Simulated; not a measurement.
# Cd2C2Cl6, PBE: a self-consistent calculation at fixed positions

Program: an electronic-structure code (development build), plane waves with its own PAW datasets. The cell is a known structure type with other elements put in, at an estimated volume. It was generated, and needn't be a real material.

## Input

Lengths are in Å, energies in eV and positions fractional. Keys for the starting density, mixing and convergence are left out.

```yaml
crystal:
  lattice:
    - [2.578934, -5.874994, 0.0]
    - [2.578934, -2.37145, -5.375094]
    - [5.402334, 2.37145, 5.375094]
  atoms:
    - { symbol: Cd, position: [0.0, 0.0, 0.0] }
    - { symbol: Cd, position: [0.5, 0.0, 0.5] }
    - { symbol: C, position: [0.75, 0.5, 0.75] }
    - { symbol: C, position: [0.25, 0.5, 0.25] }
    - { symbol: Cl, position: [0.25, 0.5, 0.75] }
    - { symbol: Cl, position: [0.25, 0.0, 0.75] }
    - { symbol: Cl, position: [0.75, 0.0, 0.75] }
    - { symbol: Cl, position: [0.75, 0.5, 0.25] }
    - { symbol: Cl, position: [0.75, 0.0, 0.25] }
    - { symbol: Cl, position: [0.25, 0.0, 0.25] }
kpoints:
  mp_grid: { grid: [4, 4, 3], shift: [0.0, 0.0, 0.0] }
magnetization:
  spin_polarized: false
scf:
  occupations: { method: fermi_dirac }
  lower_state_search: "off"
hamiltonian:
  pseudopotentials: { kind: paw }
  xc: pbe
basis:
  ecutwfc: 420
```

## Result

- Free energy: -23476.8228 eV per cell, -2347.6823 eV per atom (its zero depends on the PAW datasets)
- Energy extrapolated to zero smearing: -23476.6055 eV per cell
- Valence electrons: 90
- k-points at the start of the run: 17
- Spin: not polarised

Electrons near each atom are the smooth valence density's integral over a sphere (radii in Å: Cd 1.40, C 1.06, Cl 1.28). The spheres may overlap, only waves up to 11 Å⁻¹ are summed, and the values aren't ionic charges.

| Atom | Electrons |
|---|---|
| Cd 1 | 18.67 |
| Cd 2 | 18.67 |
| C 3 | 2.74 |
| C 4 | 2.74 |
| Cl 5 | 6.17 |
| Cl 6 | 6.17 |
| Cl 7 | 6.17 |
| Cl 8 | 6.17 |
| Cl 9 | 6.17 |
| Cl 10 | 6.17 |

Long-wave Fourier components of the smooth valence density, as its integral over the cell times exp(-iG·r), in electrons:

| h k l | d, Å | Re | Im |
|---|---|---|---|
| 0 1 0 | 4.922 | 38.4 | 0.00 |
| 1 1 -1 | 4.922 | 38.4 | 0.00 |
| 1 0 1 | 4.922 | 38.4 | 0.00 |
| 0 1 -2 | 3.836 | 26.3 | 0.00 |
| 1 1 1 | 3.836 | 26.3 | 0.00 |
| 1 0 -1 | 3.836 | 26.3 | 0.00 |
| 0 0 2 | 3.535 | -0.85 | 0.00 |
| 1 2 -1 | 3.208 | 24.7 | 0.00 |
| 1 -1 1 | 3.208 | 24.7 | 0.00 |
| 2 1 0 | 3.208 | 24.7 | 0.00 |
| 0 2 -2 | 2.688 | 3.89 | 0.00 |
| 2 2 0 | 2.688 | 3.89 | 0.00 |
| 2 0 0 | 2.688 | 3.89 | 0.00 |
| 0 2 0 | 2.461 | 41.0 | 0.00 |

This state isn't known to be the ground state.
